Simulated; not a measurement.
# Se6Sn2, PBE: a self-consistent calculation at fixed positions

Program: an electronic-structure code (development build), plane waves with its own PAW datasets. The cell is a known structure type with other elements put in, at an estimated volume. It was generated, and needn't be a real material.

## Input

Lengths are in Å, energies in eV and positions fractional. Keys for the starting density, mixing and convergence are left out.

```yaml
crystal:
  lattice:
    - [6.433135, 0.0, 0.0]
    - [-3.216567, 5.571264, 0.0]
    - [-3.216567, 1.857088, 5.980794]
  atoms:
    - { symbol: Se, position: [0.07123, 0.58246, 0.24936] }
    - { symbol: Se, position: [0.41754, 0.23941, 0.24936] }
    - { symbol: Se, position: [0.76059, 0.92877, 0.24936] }
    - { symbol: Se, position: [0.92877, 0.41754, 0.75064] }
    - { symbol: Se, position: [0.58246, 0.76059, 0.75064] }
    - { symbol: Se, position: [0.23941, 0.07123, 0.75064] }
    - { symbol: Sn, position: [0.16627, 0.83373, 0.49881] }
    - { symbol: Sn, position: [0.83373, 0.16627, 0.50119] }
kpoints:
  mp_grid: { grid: [4, 4, 3], shift: [0.0, 0.0, 0.0] }
magnetization:
  spin_polarized: false
scf:
  occupations: { method: fermi_dirac }
  lower_state_search: "off"
hamiltonian:
  pseudopotentials: { kind: paw }
  xc: pbe
basis:
  ecutwfc: 420
```

## Result

- Free energy: -44860.9932 eV per cell, -5607.6242 eV per atom (its zero depends on the PAW datasets)
- Energy extrapolated to zero smearing: -44860.8175 eV per cell
- Valence electrons: 124
- k-points at the start of the run: 26
- Spin: not polarised

Electrons near each atom are the smooth valence density's integral over a sphere (radii in Å: Se 1.40, Sn 1.40). The spheres may overlap, only waves up to 11 Å⁻¹ are summed, and the values aren't ionic charges.

| Atom | Electrons |
|---|---|
| Se 1 | 14.93 |
| Se 2 | 14.93 |
| Se 3 | 14.93 |
| Se 4 | 14.93 |
| Se 5 | 14.93 |
| Se 6 | 14.93 |
| Sn 7 | 12.46 |
| Sn 8 | 12.46 |

Long-wave Fourier components of the smooth valence density, as its integral over the cell times exp(-iG·r), in electrons:

| h k l | d, Å | Re | Im |
|---|---|---|---|
| 0 0 1 | 5.981 | -23.2 | 0.00 |
| 0 1 0 | 5.321 | 14.1 | 0.00 |
| 1 0 0 | 5.321 | 14.1 | 0.00 |
| 1 -1 -1 | 5.321 | 14.1 | 0.00 |
| 0 1 1 | 4.733 | -12.5 | 0.00 |
| 1 0 -1 | 4.733 | -12.5 | 0.00 |
| 1 -1 0 | 4.733 | -12.5 | 0.00 |
| 1 -1 -2 | 3.494 | -7.58 | 0.00 |
| 0 1 -1 | 3.494 | -7.57 | 0.00 |
| 1 0 1 | 3.494 | -7.58 | 0.00 |
| 2 -1 -1 | 3.217 | -16.6 | 0.00 |
| 1 1 0 | 3.217 | -16.6 | 0.00 |
| 1 -2 -1 | 3.217 | -16.6 | 0.00 |
| 0 1 2 | 3.017 | 5.78 | 0.00 |

This state isn't known to be the ground state.
